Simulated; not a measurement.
# Ag4Se3K, r2SCAN: a self-consistent calculation at fixed positions

Program: an electronic-structure code (development build), plane waves with its own PAW datasets. The cell is a known structure type with other elements put in, at an estimated volume. It was generated, and needn't be a real material.

## Input

Lengths are in Å, energies in eV and positions fractional. Keys for the starting density, mixing and convergence are left out.

```yaml
crystal:
  lattice:
    - [4.256523, 0.0, 0.0]
    - [0.0, 4.256523, 0.0]
    - [0.0, 0.0, 10.294964]
  atoms:
    - { symbol: Ag, position: [0.0, 0.5, 0.16146] }
    - { symbol: Ag, position: [0.5, 0.0, 0.16146] }
    - { symbol: Ag, position: [0.0, 0.5, 0.83854] }
    - { symbol: Ag, position: [0.5, 0.0, 0.83854] }
    - { symbol: Se, position: [0.5, 0.5, 0.0] }
    - { symbol: Se, position: [0.0, 0.0, 0.30109] }
    - { symbol: Se, position: [0.0, 0.0, 0.69891] }
    - { symbol: K, position: [0.5, 0.5, 0.5] }
kpoints:
  mp_grid: { grid: [4, 4, 2], shift: [0.5, 0.5, 0.5] }
magnetization:
  spin_polarized: false
scf:
  occupations: { method: gaussian, width: 0.0256 }
  lower_state_search: "off"
hamiltonian:
  pseudopotentials: { kind: paw }
  xc: r2scan
basis:
  ecutwfc: 500
```

## Result

- Free energy: -48395.3429 eV per cell, -6049.4179 eV per atom (its zero depends on the PAW datasets)
- Energy extrapolated to zero smearing: -48395.3429 eV per cell
- Valence electrons: 133
- k-points at the start of the run: 3
- Spin: not polarised

Electrons near each atom are the smooth valence density's integral over a sphere (radii in Å: Ag 1.40, Se 1.40, K 1.40). The spheres may overlap, only waves up to 11 Å⁻¹ are summed, and the values aren't ionic charges.

| Atom | Electrons |
|---|---|
| Ag 1 | 18.16 |
| Ag 2 | 18.16 |
| Ag 3 | 18.16 |
| Ag 4 | 18.16 |
| Se 5 | 15.18 |
| Se 6 | 15.17 |
| Se 7 | 15.17 |
| K 8 | 7.79 |

Long-wave Fourier components of the smooth valence density, as its integral over the cell times exp(-iG·r), in electrons:

| h k l | d, Å | Re | Im |
|---|---|---|---|
| 0 0 1 | 10.295 | 35.8 | 0.00 |
| 0 0 2 | 5.147 | -30.3 | 0.00 |
| 0 1 0 | 4.256 | 6.75 | 0.00 |
| 1 0 0 | 4.256 | 6.75 | 0.00 |
| 0 1 1 | 3.934 | -14.5 | 0.00 |
| 0 1 -1 | 3.934 | -14.5 | 0.00 |
| 1 0 1 | 3.934 | -14.5 | 0.00 |
| 1 0 -1 | 3.934 | -14.5 | 0.00 |
| 0 0 3 | 3.432 | -29.2 | 0.00 |
| 0 1 2 | 3.280 | -35.3 | 0.00 |
| 0 1 -2 | 3.280 | -35.3 | 0.00 |
| 1 0 2 | 3.280 | -35.3 | 0.00 |
| 1 0 -2 | 3.280 | -35.3 | 0.00 |
| 1 1 0 | 3.010 | -12.9 | 0.00 |

This state isn't known to be the ground state.
